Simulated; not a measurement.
# Pd2Ga2Sc, PBE0: a self-consistent calculation at fixed positions

Program: an electronic-structure code (development build), plane waves with its own PAW datasets. The cell is a known structure type with other elements put in, then strained and with its atoms displaced. It was generated, and needn't be a real material.

## Input

Lengths are in Å, energies in eV and positions fractional. Keys for the starting density, mixing and convergence are left out.

```yaml
crystal:
  lattice:
    - [0.010172, 4.044356, 0.062636]
    - [4.015641, 0.010172, -0.020595]
    - [2.037712, 1.951822, -4.783965]
  atoms:
    - { symbol: Pd, position: [0.76731, 0.245283, 0.475813] }
    - { symbol: Pd, position: [0.235524, 0.73548, 0.507488] }
    - { symbol: Ga, position: [0.383964, 0.363537, 0.24003] }
    - { symbol: Ga, position: [0.61848, 0.625773, 0.750157] }
    - { symbol: Sc, position: [0.024637, 0.008256, 0.991424] }
kpoints:
  mp_grid: { grid: [3, 3, 2], shift: [0, 0, 0] }
magnetization:
  spin_polarized: false
scf:
  occupations: { method: fermi_dirac }
hamiltonian:
  pseudopotentials: { kind: paw }
  xc: pbe0
basis:
  ecutwfc: 420
```

## Result

The hybrid ran on the mesh above. Its free energy and density were then corrected to a 5×5×4 mesh, by adding the change that a PBE run showed between the two meshes.

- Free energy: -23655.5899 eV per cell, -4731.1180 eV per atom (its zero depends on the PAW datasets)
- Valence electrons: 73
- k-points at the start of the run: 10
- Spin: not polarised

Electrons near each atom are the smooth valence density's integral over a sphere (radii in Å: Pd 1.40, Ga 1.40, Sc 1.40). The spheres may overlap, only waves up to 11 Å⁻¹ are summed, and the values aren't ionic charges.

| Atom | Electrons |
|---|---|
| Pd 1 | 17.76 |
| Pd 2 | 17.74 |
| Ga 3 | 12.79 |
| Ga 4 | 12.75 |
| Sc 5 | 9.35 |

Long-wave Fourier components of the smooth valence density, as its integral over the cell times exp(-iG·r), in electrons:

| h k l | d, Å | Re | Im |
|---|---|---|---|
| 0 0 1 | 4.803 | -20.8 | -1.09 |
| 1 0 0 | 3.769 | -5.05 | -1.06 |
| 0 1 1 | 3.719 | -9.79 | -1.19 |
| 0 1 0 | 3.691 | -7.25 | -0.90 |
| 1 0 1 | 3.685 | -6.76 | -1.07 |
| 1 1 1 | 2.857 | 1.16 | -2.24 |
| 1 -1 0 | 2.841 | 1.17 | 0.22 |
| 1 0 -1 | 2.549 | 11.9 | -1.28 |
| 0 1 2 | 2.516 | 18.8 | 1.81 |
| 0 1 -1 | 2.491 | 19.3 | -0.51 |
| 1 -1 -1 | 2.478 | 26.1 | -3.29 |
| 1 0 2 | 2.473 | 14.5 | 0.17 |
| 1 1 0 | 2.471 | 24.4 | -0.05 |
| 1 1 2 | 2.439 | 24.8 | 2.56 |

This state isn't known to be the ground state.
